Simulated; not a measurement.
# Cs2PtAuCl6, PBE: a self-consistent calculation at fixed positions

Program: an electronic-structure code (development build), plane waves with its own PAW datasets. The cell is a known structure type with other elements put in, at an estimated volume. It was generated, and needn't be a real material.

## Input

Lengths are in Å, energies in eV and positions fractional. Keys for the starting density, mixing and convergence are left out.

```yaml
crystal:
  lattice:
    - [0.0, 5.139284, 5.139284]
    - [5.139284, 0.0, 5.139284]
    - [5.139284, 5.139284, 0.0]
  atoms:
    - { symbol: Cs, position: [0.25, 0.25, 0.25] }
    - { symbol: Cs, position: [0.75, 0.75, 0.75] }
    - { symbol: Pt, position: [0.5, 0.5, 0.5] }
    - { symbol: Au, position: [0.0, 0.0, 0.0] }
    - { symbol: Cl, position: [0.76, 0.24, 0.24] }
    - { symbol: Cl, position: [0.24, 0.76, 0.24] }
    - { symbol: Cl, position: [0.24, 0.76, 0.76] }
    - { symbol: Cl, position: [0.76, 0.24, 0.76] }
    - { symbol: Cl, position: [0.24, 0.24, 0.76] }
    - { symbol: Cl, position: [0.76, 0.76, 0.24] }
kpoints:
  mp_grid: { grid: [3, 3, 3], shift: [0.0, 0.0, 0.0] }
magnetization:
  spin_polarized: false
scf:
  occupations: { method: fermi_dirac }
  lower_state_search: "off"
hamiltonian:
  pseudopotentials: { kind: paw }
  xc: pbe
basis:
  ecutwfc: 420
```

## Result

- Free energy: -43500.0706 eV per cell, -4350.0071 eV per atom (its zero depends on the PAW datasets)
- Energy extrapolated to zero smearing: -43500.0390 eV per cell
- Valence electrons: 97
- k-points at the start of the run: 4
- Spin: not polarised

Electrons near each atom are the smooth valence density's integral over a sphere (radii in Å: Cs 1.40, Pt 1.40, Au 1.40, Cl 1.28). The spheres may overlap, only waves up to 11 Å⁻¹ are summed, and the values aren't ionic charges.

| Atom | Electrons |
|---|---|
| Cs 1 | 6.69 |
| Cs 2 | 6.69 |
| Pt 3 | 16.55 |
| Au 4 | 17.86 |
| Cl 5 | 6.21 |
| Cl 6 | 6.21 |
| Cl 7 | 6.21 |
| Cl 8 | 6.21 |
| Cl 9 | 6.21 |
| Cl 10 | 6.21 |

Long-wave Fourier components of the smooth valence density, as its integral over the cell times exp(-iG·r), in electrons:

| h k l | d, Å | Re | Im |
|---|---|---|---|
| 0 0 1 | 5.934 | 3.13 | 0.00 |
| 0 1 0 | 5.934 | 3.13 | 0.00 |
| 1 0 0 | 5.934 | 3.13 | 0.00 |
| 1 1 1 | 5.934 | 3.13 | 0.00 |
| 0 1 1 | 5.139 | 29.9 | 0.00 |
| 1 0 1 | 5.139 | 29.9 | 0.00 |
| 1 1 0 | 5.139 | 29.9 | 0.00 |
| 0 1 -1 | 3.634 | 25.4 | 0.00 |
| 1 0 -1 | 3.634 | 25.4 | 0.00 |
| 1 1 2 | 3.634 | 25.4 | 0.00 |
| 1 2 1 | 3.634 | 25.4 | 0.00 |
| 1 -1 0 | 3.634 | 25.4 | 0.00 |
| 2 1 1 | 3.634 | 25.4 | 0.00 |
| 0 1 2 | 3.099 | 0.37 | 0.00 |

This state isn't known to be the ground state.
